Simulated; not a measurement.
# BaAg2S2, PBE: a self-consistent calculation at fixed positions

Program: an electronic-structure code (development build), plane waves with its own PAW datasets. The cell is strained, with displaced atoms. It was generated, and needn't be a real material.

## Input

Lengths are in Å, energies in eV and positions fractional. Keys for the starting density, mixing and convergence are left out.

```yaml
crystal:
  lattice:
    - [4.394221, -0.068608, 0.011135]
    - [-2.256526, 3.79187, -0.03332]
    - [0.018263, -0.052562, 7.424685]
  atoms:
    - { symbol: Ba, position: [0.052977, 0.025948, 0.986305] }
    - { symbol: Ag, position: [0.31101, 0.614414, 0.621341] }
    - { symbol: Ag, position: [0.613127, 0.303272, 0.350551] }
    - { symbol: S, position: [0.371891, 0.675934, 0.267365] }
    - { symbol: S, position: [0.68891, 0.341593, 0.748503] }
kpoints:
  mp_grid: { grid: [5, 5, 3], shift: [0.5, 0.0, 0.5] }
magnetization:
  spin_polarized: false
scf:
  occupations: { method: fermi_dirac }
  lower_state_search: "off"
hamiltonian:
  pseudopotentials: { kind: paw }
  xc: pbe
basis:
  ecutwfc: 420
```

## Result

- Free energy: -22939.0542 eV per cell, -4587.8108 eV per atom (its zero depends on the PAW datasets)
- Energy extrapolated to zero smearing: -22939.0542 eV per cell
- Valence electrons: 60
- k-points at the start of the run: 38
- Spin: not polarised

Electrons near each atom are the smooth valence density's integral over a sphere (radii in Å: Ba 1.40, Ag 1.40, S 1.32). The spheres may overlap, only waves up to 11 Å⁻¹ are summed, and the values aren't ionic charges.

| Atom | Electrons |
|---|---|
| Ba 1 | 7.39 |
| Ag 2 | 17.99 |
| Ag 3 | 18.04 |
| S 4 | 5.37 |
| S 5 | 5.33 |

Long-wave Fourier components of the smooth valence density, as the integral over the cell of the density times exp(-iG·r), in electrons:

| h k l | d, Å | Re | Im |
|---|---|---|---|
| 0 0 1 | 7.424 | -15.7 | -1.32 |
| 1 -1 0 | 3.845 | -8.65 | -0.20 |
| 0 1 0 | 3.756 | -14.5 | -4.75 |
| 1 0 0 | 3.741 | -15.6 | -4.78 |
| 0 0 2 | 3.712 | -6.16 | 0.85 |
| 1 -1 1 | 3.430 | -2.98 | -2.38 |
| 1 -1 -1 | 3.398 | 24.0 | -3.37 |
| 0 1 -1 | 3.371 | 25.3 | 3.58 |
| 1 0 -1 | 3.345 | 3.02 | -3.31 |
| 1 0 1 | 3.337 | 24.6 | 8.88 |
| 0 1 1 | 3.332 | 3.10 | -3.27 |
| 1 -1 2 | 2.686 | 26.6 | 3.17 |
| 0 1 -2 | 2.659 | -12.2 | -2.18 |
| 1 -1 -2 | 2.655 | -15.2 | 3.00 |

This state isn't known to be the ground state.
